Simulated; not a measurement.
# BaFe2NiO5, a composed functional: a self-consistent calculation at fixed positions

Program: an electronic-structure code (development build), plane waves with its own PAW datasets. The cell is a slab in vacuum. It was generated, and needn't be a real material.

## Input

Lengths are in Å, energies in eV and positions fractional. Keys for the starting density, mixing and convergence are left out.

```yaml
crystal:
  lattice:
    - [9.980018, 0.0, 0.0]
    - [0.66831, -3.417231, 0.0]
    - [0.0, 0.0, 15.34673]
  atoms:
    - { symbol: Ba, position: [0.349562, 0.834787, 0.139237] }
    - { symbol: Fe, position: [0.009021, 0.024308, 0.160263] }
    - { symbol: Fe, position: [0.709432, 0.645985, 0.123463] }
    - { symbol: Ni, position: [0.108877, 0.436348, 0.05956] }
    - { symbol: O, position: [0.569568, 0.227657, 0.105748] }
    - { symbol: O, position: [0.341249, 0.312852, 0.016973] }
    - { symbol: O, position: [0.158335, 0.470753, 0.179231] }
    - { symbol: O, position: [0.906733, 0.547571, 0.085839] }
    - { symbol: O, position: [0.131577, 0.910498, 0.04091] }
kpoints:
  mp_grid: { grid: [2, 5, 1], shift: [0.5, 0.0, 0.0] }
magnetization:
  spin_polarized: false
scf:
  occupations: { method: fermi_dirac, width: 0.0873 }
  lower_state_search: "off"
hamiltonian:
  pseudopotentials: { kind: paw }
  xc: { exchange: { b88: 0.65, rpw86: 0.35 }, correlation: pbe }
basis:
  ecutwfc: 420
```

## Result

- Free energy: -23667.3693 eV per cell, -2629.7077 eV per atom (its zero depends on the PAW datasets)
- Energy extrapolated to zero smearing: -23667.1173 eV per cell
- Valence electrons: 90
- k-points at the start of the run: 5
- Spin: not polarised

Electrons near each atom are the smooth valence density's integral over a sphere (radii in Å: Ba 1.40, Fe 1.40, Ni 1.38, O 0.95). The spheres may overlap, only waves up to 11 Å⁻¹ are summed, and the values aren't ionic charges.

| Atom | Electrons |
|---|---|
| Ba 1 | 7.49 |
| Fe 2 | 15.19 |
| Fe 3 | 15.04 |
| Ni 4 | 18.63 |
| O 5 | 5.39 |
| O 6 | 5.36 |
| O 7 | 5.55 |
| O 8 | 5.49 |
| O 9 | 5.68 |

Long-wave Fourier components of the smooth valence density, as its integral over the cell times exp(-iG·r), in electrons:

| h k l | d, Å | Re | Im |
|---|---|---|---|
| 0 0 1 | 15.347 | 66.4 | -52.1 |
| 1 0 0 | 9.794 | 23.2 | -12.7 |
| 1 0 1 | 8.256 | 13.9 | -24.9 |
| 1 0 -1 | 8.256 | 18.9 | 3.02 |
| 0 0 2 | 7.673 | 16.2 | -67.3 |
| 1 0 2 | 6.040 | 1.73 | -25.8 |
| 1 0 -2 | 6.040 | 4.53 | 7.41 |
| 0 0 3 | 5.116 | -20.9 | -44.1 |
| 2 0 0 | 4.897 | 3.44 | -22.3 |
| 2 0 1 | 4.665 | -11.1 | -20.9 |
| 2 0 -1 | 4.665 | 13.9 | -13.8 |
| 1 0 3 | 4.534 | -3.95 | -21.1 |
| 1 0 -3 | 4.534 | -4.02 | -2.69 |
| 2 0 2 | 4.128 | -20.2 | -10.1 |

This state isn't known to be the ground state.
